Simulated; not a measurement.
# Ni2Os4, r2SCAN: a self-consistent calculation at fixed positions

Program: an electronic-structure code (development build), plane waves with its own PAW datasets. The cell is a known structure type with other elements put in, at an estimated volume. It was generated, and needn't be a real material.

## Input

Lengths are in Å, energies in eV and positions fractional. Keys for the starting density, mixing and convergence are left out.

```yaml
crystal:
  lattice:
    - [0.0, 4.360663, 0.0]
    - [0.0, -2.180331, 4.023494]
    - [3.791201, 2.180331, 0.0]
  atoms:
    - { symbol: Ni, position: [0.0, 0.0, 0.0] }
    - { symbol: Ni, position: [0.25, 0.5, 0.5] }
    - { symbol: Os, position: [0.67, 0.0, 0.66] }
    - { symbol: Os, position: [0.33, 0.0, 0.34] }
    - { symbol: Os, position: [0.58, 0.5, 0.84] }
    - { symbol: Os, position: [0.92, 0.5, 0.16] }
kpoints:
  mp_grid: { grid: [5, 5, 5], shift: [0.0, 0.0, 0.0] }
magnetization:
  spin_polarized: false
scf:
  occupations: { method: fermi_dirac, width: 0.0493 }
  lower_state_search: "off"
hamiltonian:
  pseudopotentials: { kind: paw }
  xc: r2scan
basis:
  ecutwfc: 500
```

## Result

- Free energy: -57276.6847 eV per cell, -9546.1141 eV per atom (its zero depends on the PAW datasets)
- Energy extrapolated to zero smearing: -57276.6721 eV per cell
- Valence electrons: 100
- k-points at the start of the run: 27
- Spin: not polarised

Electrons near each atom are the smooth valence density's integral over a sphere (radii in Å: Ni 1.38, Os 1.40). The spheres may overlap, only waves up to 11 Å⁻¹ are summed, and the values aren't ionic charges.

| Atom | Electrons |
|---|---|
| Ni 1 | 19.03 |
| Ni 2 | 19.03 |
| Os 3 | 15.85 |
| Os 4 | 15.85 |
| Os 5 | 15.85 |
| Os 6 | 15.85 |

Long-wave Fourier components of the smooth valence density, as its integral over the cell times exp(-iG·r), in electrons:

| h k l | d, Å | Re | Im |
|---|---|---|---|
| 1 -1 1 | 3.421 | 4.55 | -4.55 |
| 1 0 1 | 3.421 | 4.55 | 4.55 |
| 1 -1 0 | 3.421 | 4.55 | 4.55 |
| 1 0 0 | 3.421 | 4.55 | -4.55 |
| 0 1 1 | 2.759 | 8.33 | 0.00 |
| 0 1 -1 | 2.759 | 8.33 | 0.00 |
| 1 -2 1 | 2.188 | 5.52 | 5.52 |
| 1 -2 0 | 2.188 | 5.52 | -5.52 |
| 1 1 0 | 2.188 | 5.52 | 5.52 |
| 1 1 1 | 2.188 | 5.52 | -5.52 |
| 1 0 2 | 2.110 | 22.2 | -22.2 |
| 1 -1 2 | 2.110 | 22.2 | 22.2 |
| 1 -1 -1 | 2.110 | 22.2 | -22.2 |
| 1 0 -1 | 2.110 | 22.2 | 22.2 |

This state isn't known to be the ground state.
